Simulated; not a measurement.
# I2Cd4Sb6, a composed functional: a self-consistent calculation at fixed positions

Program: an electronic-structure code (development build), plane waves with its own PAW datasets. The cell is a known structure type with other elements put in, then strained and with its atoms displaced. It was generated, and needn't be a real material.

## Input

Lengths are in Å, energies in eV and positions fractional. Keys for the starting density, mixing and convergence are left out.

```yaml
crystal:
  lattice:
    - [4.293716, 4.873577, -0.01225]
    - [4.373136, -4.943411, 0.029498]
    - [1.493837, 0.021841, -7.999377]
  atoms:
    - { symbol: I, position: [0.618346, 0.874689, 0.957561] }
    - { symbol: I, position: [0.865807, 0.619404, 0.468674] }
    - { symbol: Cd, position: [0.138509, 0.856512, 0.988767] }
    - { symbol: Cd, position: [0.868783, 0.160931, 0.499352] }
    - { symbol: Cd, position: [0.625705, 0.329702, 0.913064] }
    - { symbol: Cd, position: [0.344493, 0.623426, 0.427062] }
    - { symbol: Sb, position: [0.174115, 0.097726, 0.680378] }
    - { symbol: Sb, position: [0.084396, 0.155708, 0.187551] }
    - { symbol: Sb, position: [0.047822, 0.465995, 0.959983] }
    - { symbol: Sb, position: [0.463246, 0.02266, 0.46594] }
    - { symbol: Sb, position: [0.41965, 0.323786, 0.246232] }
    - { symbol: Sb, position: [0.33349, 0.413683, 0.749237] }
kpoints:
  mp_grid: { grid: [3, 3, 3], shift: [0.5, 0.5, 0.0] }
magnetization:
  spin_polarized: false
scf:
  occupations: { method: fermi_dirac }
  lower_state_search: "off"
hamiltonian:
  pseudopotentials: { kind: paw }
  xc:
    exchange: { pbe: { weight: 1.0, kappa: 0.604, mu: 0.1037 } }
    correlation: { pbe: { weight: 1.0, beta: 0.089 } }
basis:
  ecutwfc: 420
```

## Result

- Free energy: -85602.8813 eV per cell, -7133.5734 eV per atom (its zero depends on the PAW datasets)
- Energy extrapolated to zero smearing: -85602.8808 eV per cell
- Valence electrons: 204
- k-points at the start of the run: 14
- Spin: not polarised

Electrons near each atom are the smooth valence density's integral over a sphere (radii in Å: I 1.40, Cd 1.40, Sb 1.40). The spheres may overlap, only waves up to 11 Å⁻¹ are summed, and the values aren't ionic charges.

| Atom | Electrons |
|---|---|
| I 1 | 15.04 |
| I 2 | 15.04 |
| Cd 3 | 18.82 |
| Cd 4 | 18.81 |
| Cd 5 | 18.81 |
| Cd 6 | 18.79 |
| Sb 7 | 13.54 |
| Sb 8 | 13.41 |
| Sb 9 | 13.41 |
| Sb 10 | 13.38 |
| Sb 11 | 13.44 |
| Sb 12 | 13.64 |

Long-wave Fourier components of the smooth valence density, as its integral over the cell times exp(-iG·r), in electrons:

| h k l | d, Å | Re | Im |
|---|---|---|---|
| 0 0 1 | 8.002 | -1.51 | 4.00 |
| 0 1 0 | 6.491 | -0.05 | -25.0 |
| 1 0 0 | 6.380 | -0.91 | -24.0 |
| 0 1 1 | 5.405 | 4.02 | 1.28 |
| 1 0 1 | 5.373 | -0.05 | -2.77 |
| 1 -1 0 | 4.908 | 4.28 | 0.34 |
| 0 1 -1 | 4.742 | -3.94 | 3.81 |
| 1 0 -1 | 4.676 | 5.75 | -1.69 |
| 1 1 0 | 4.261 | 13.7 | 3.53 |
| 1 -1 1 | 4.199 | 4.97 | -22.0 |
| 1 -1 -1 | 4.168 | -6.01 | -19.1 |
| 1 1 1 | 4.081 | -1.27 | 6.52 |
| 0 0 2 | 4.001 | 53.1 | 32.9 |
| 1 0 2 | 3.629 | -0.05 | 5.55 |

This state isn't known to be the ground state.
